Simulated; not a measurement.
# Se8Sc4Mn2, r2SCAN: a self-consistent calculation at fixed positions

Program: an electronic-structure code (development build), plane waves with its own PAW datasets. The cell is a known structure type with other elements put in, at an estimated volume. It was generated, and needn't be a real material.

## Input

Lengths are in Å, energies in eV and positions fractional. Keys for the starting density, mixing and convergence are left out.

```yaml
crystal:
  lattice:
    - [0.0, 5.502014, 5.502014]
    - [5.502014, 0.0, 5.502014]
    - [5.502014, 5.502014, 0.0]
  atoms:
    - { symbol: Se, position: [0.25737, 0.25737, 0.25737] }
    - { symbol: Se, position: [0.27211, 0.74263, 0.74263] }
    - { symbol: Se, position: [0.25737, 0.25737, 0.72789] }
    - { symbol: Se, position: [0.74263, 0.27211, 0.74263] }
    - { symbol: Se, position: [0.72789, 0.25737, 0.25737] }
    - { symbol: Se, position: [0.74263, 0.74263, 0.74263] }
    - { symbol: Se, position: [0.25737, 0.72789, 0.25737] }
    - { symbol: Se, position: [0.74263, 0.74263, 0.27211] }
    - { symbol: Sc, position: [0.5, 0.5, 0.5] }
    - { symbol: Sc, position: [0.0, 0.5, 0.5] }
    - { symbol: Sc, position: [0.5, 0.5, 0.0] }
    - { symbol: Sc, position: [0.5, 0.0, 0.5] }
    - { symbol: Mn, position: [0.125, 0.125, 0.125] }
    - { symbol: Mn, position: [0.875, 0.875, 0.875] }
kpoints:
  mp_grid: { grid: [3, 3, 3], shift: [0.0, 0.0, 0.0] }
magnetization:
  spin_polarized: false
scf:
  occupations: { method: fermi_dirac }
  lower_state_search: "off"
hamiltonian:
  pseudopotentials: { kind: paw }
  xc: r2scan
basis:
  ecutwfc: 500
```

## Result

- Free energy: -60210.9583 eV per cell, -4300.7827 eV per atom (its zero depends on the PAW datasets)
- Energy extrapolated to zero smearing: -60210.7709 eV per cell
- Valence electrons: 202
- k-points at the start of the run: 4
- Spin: not polarised

Electrons near each atom are the smooth valence density's integral over a sphere (radii in Å: Se 1.40, Sc 1.40, Mn 1.40). The spheres may overlap, only waves up to 11 Å⁻¹ are summed, and the values aren't ionic charges.

| Atom | Electrons |
|---|---|
| Se 1 | 15.21 |
| Se 2 | 15.21 |
| Se 3 | 15.21 |
| Se 4 | 15.21 |
| Se 5 | 15.21 |
| Se 6 | 15.21 |
| Se 7 | 15.21 |
| Se 8 | 15.21 |
| Sc 9 | 9.54 |
| Sc 10 | 9.54 |
| Sc 11 | 9.54 |
| Sc 12 | 9.54 |
| Mn 13 | 14.13 |
| Mn 14 | 14.13 |

Long-wave Fourier components of the smooth valence density, as its integral over the cell times exp(-iG·r), in electrons:

| h k l | d, Å | Re | Im |
|---|---|---|---|
| 0 0 1 | 6.353 | -7.57 | 0.00 |
| 0 1 0 | 6.353 | -7.57 | 0.00 |
| 1 0 0 | 6.353 | -7.57 | 0.00 |
| 1 1 1 | 6.353 | 7.57 | 0.00 |
| 0 1 -1 | 3.890 | 24.3 | 0.00 |
| 1 0 -1 | 3.890 | 24.3 | 0.00 |
| 1 1 2 | 3.890 | -24.3 | 0.00 |
| 1 2 1 | 3.890 | -24.3 | 0.00 |
| 1 -1 0 | 3.890 | 24.3 | 0.00 |
| 2 1 1 | 3.890 | -24.3 | 0.00 |
| 1 1 -1 | 3.318 | 26.9 | 0.00 |
| 1 2 0 | 3.318 | -26.9 | 0.00 |
| 2 1 0 | 3.318 | -26.9 | 0.00 |
| 2 2 1 | 3.318 | -26.9 | 0.00 |

This state isn't known to be the ground state.
